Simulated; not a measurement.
# S4Si2, PBE: a self-consistent calculation at fixed positions

Program: an electronic-structure code (development build), plane waves with its own PAW datasets. The cell is a crystal's, with a point defect. It was generated, and needn't be a real material.

## Input

Lengths are in Å, energies in eV and positions fractional. Keys for the starting density, mixing and convergence are left out.

```yaml
crystal:
  lattice:
    - [0.019614, 5.481033, 0.001164]
    - [5.376008, 0.019614, 0.028897]
    - [2.674571, 2.749388, -4.395793]
  atoms:
    - { symbol: S, position: [0.38418, 0.294222, 0.768514] }
    - { symbol: S, position: [0.72618, 0.182373, 0.205964] }
    - { symbol: Si, position: [0.828765, 0.900406, 0.783885] }
    - { symbol: S, position: [0.134786, 0.632294, 0.20267] }
    - { symbol: Si, position: [0.982607, 0.013494, 0.998719] }
    - { symbol: S, position: [0.697059, 0.255282, 0.49371] }
kpoints:
  mp_grid: { grid: [4, 4, 4], shift: [0.5, 0.5, 0.5] }
magnetization:
  spin_polarized: false
scf:
  occupations: { method: fermi_dirac }
  lower_state_search: "off"
hamiltonian:
  pseudopotentials: { kind: paw }
  xc: pbe
total_charge: -1
basis:
  ecutwfc: 420
```

## Result

- Free energy: -4867.8851 eV per cell, -811.3142 eV per atom (its zero depends on the PAW datasets)
- Energy extrapolated to zero smearing: -4867.8358 eV per cell
- Valence electrons: 33
- k-points at the start of the run: 32
- Spin: not polarised

Electrons near each atom are the smooth valence density's integral over a sphere (radii in Å: S 1.32, Si 1.40). The spheres may overlap, only waves up to 11 Å⁻¹ are summed, and the values aren't ionic charges.

| Atom | Electrons |
|---|---|
| S 1 | 6.03 |
| S 2 | 6.14 |
| Si 3 | 3.49 |
| S 4 | 5.36 |
| Si 5 | 4.61 |
| S 6 | 6.54 |

Long-wave Fourier components of the smooth valence density, as its integral over the cell times exp(-iG·r), in electrons:

| h k l | d, Å | Re | Im |
|---|---|---|---|
| 1 0 0 | 4.656 | 1.16 | 4.33 |
| 1 0 1 | 4.655 | 5.97 | -7.30 |
| 0 1 0 | 4.612 | 1.75 | -7.47 |
| 0 1 1 | 4.569 | 4.13 | 5.34 |
| 0 0 1 | 4.411 | 1.48 | -1.72 |
| 1 1 1 | 3.852 | -0.45 | -3.76 |
| 1 -1 0 | 3.824 | -3.96 | -0.99 |
| 1 1 0 | 2.913 | 4.50 | 7.81 |
| 1 -1 1 | 2.900 | 3.79 | 9.01 |
| 1 1 2 | 2.890 | 3.60 | -6.74 |
| 1 -1 -1 | 2.879 | 0.64 | -6.47 |
| 2 0 1 | 2.740 | -3.88 | 3.40 |
| 0 2 1 | 2.688 | -3.10 | -0.99 |
| 1 0 -1 | 2.591 | 0.11 | 0.45 |

This state isn't known to be the ground state.
